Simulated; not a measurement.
# Bi4Pr2Pd2Se, PBE +U: a self-consistent calculation at fixed positions

Program: an electronic-structure code (development build), plane waves with its own PAW datasets. The cell is a crystal's, with a point defect. It was generated, and needn't be a real material.

## Input

Lengths are in Å, energies in eV and positions fractional. Keys for the starting density, mixing and convergence are left out.

```yaml
crystal:
  lattice:
    - [4.706486, 0.015383, -0.031045]
    - [0.015383, 4.642009, -0.004492]
    - [-0.068099, -0.009854, 10.411863]
  atoms:
    - { symbol: Bi, position: [0.771654, 0.270214, 0.49485] }
    - { symbol: Bi, position: [0.285468, 0.765756, 0.465316] }
    - { symbol: Bi, position: [0.281179, 0.304464, 0.665627] }
    - { symbol: Bi, position: [0.70867, 0.736743, 0.339488] }
    - { symbol: Pr, position: [0.231624, 0.260262, 0.276814], spin: -2.0 }
    - { symbol: Pr, position: [0.771275, 0.737293, 0.735837], spin: -2.0 }
    - { symbol: Pd, position: [0.744083, 0.259102, 0.01311], spin: 1.0 }
    - { symbol: Pd, position: [0.225129, 0.71032, 0.99737], spin: 1.0 }
    - { symbol: Se, position: [0.753044, 0.688076, 0.084676] }
kpoints:
  mp_grid: { grid: [4, 4, 2], shift: [0.5, 0.0, 0.5] }
magnetization:
  spin_polarized: true
scf:
  occupations: { method: fermi_dirac }
hamiltonian:
  pseudopotentials: { kind: paw }
  xc: pbe
  hubbard:
    projectors: all-electron-ortho-atomic
    sites:
      - { species: Pd, l: d, u_eff: 2.84 }
      - { species: Pr, l: f, u_eff: 3.52 }
basis:
  ecutwfc: 420
```

## Result

- Free energy: -82862.3593 eV per cell, -9206.9288 eV per atom (its zero depends on the PAW datasets)
- Energy extrapolated to zero smearing: -82862.2438 eV per cell
- Valence electrons: 138
- k-points at the start of the run: 16
- Spin: collinear
- Total spin moment of the cell: about -4.7 μB

Electrons near each atom are the smooth valence density's integral over a sphere (radii in Å: Bi 1.40, Pr 1.40, Pd 1.40, Se 1.40). The spheres may overlap, only waves up to 11 Å⁻¹ are summed, and the values aren't ionic charges. The spin moments are the program's own, from other spheres that don't overlap.

| Atom | Electrons | Spin moment, μB |
|---|---|---|
| Bi 1 | 13.18 | -0.01 |
| Bi 2 | 13.35 | 0.00 |
| Bi 3 | 13.02 | -0.01 |
| Bi 4 | 13.39 | 0.00 |
| Pr 5 | 10.52 | -2.11 |
| Pr 6 | 10.37 | -2.16 |
| Pd 7 | 17.46 | 0.00 |
| Pd 8 | 17.23 | 0.00 |
| Se 9 | 15.52 | 0.00 |

Long-wave Fourier components of the smooth valence density, as its integral over the cell times exp(-iG·r), in electrons:

| h k l | d, Å | Re | Im |
|---|---|---|---|
| 0 0 1 | 10.411 | 2.41 | -12.1 |
| 0 0 2 | 5.206 | 31.1 | -6.54 |
| 1 0 0 | 4.706 | -1.81 | 13.4 |
| 0 1 0 | 4.642 | -15.9 | 12.4 |
| 1 0 -1 | 4.310 | -2.65 | 10.2 |
| 1 0 1 | 4.267 | 12.7 | 12.3 |
| 0 1 -1 | 4.242 | -13.9 | 10.3 |
| 0 1 1 | 4.237 | 2.16 | 10.0 |
| 1 0 -2 | 3.514 | -2.50 | 8.20 |
| 0 0 3 | 3.470 | 32.3 | -22.3 |
| 1 0 2 | 3.468 | 5.28 | 5.61 |
| 0 1 -2 | 3.468 | 4.70 | -1.92 |
| 0 1 2 | 3.461 | -12.0 | 10.4 |
| 1 1 0 | 3.316 | 1.76 | -2.99 |

This state isn't known to be the ground state. An open f shell has many self-consistent states, and a run often ends in a higher one.
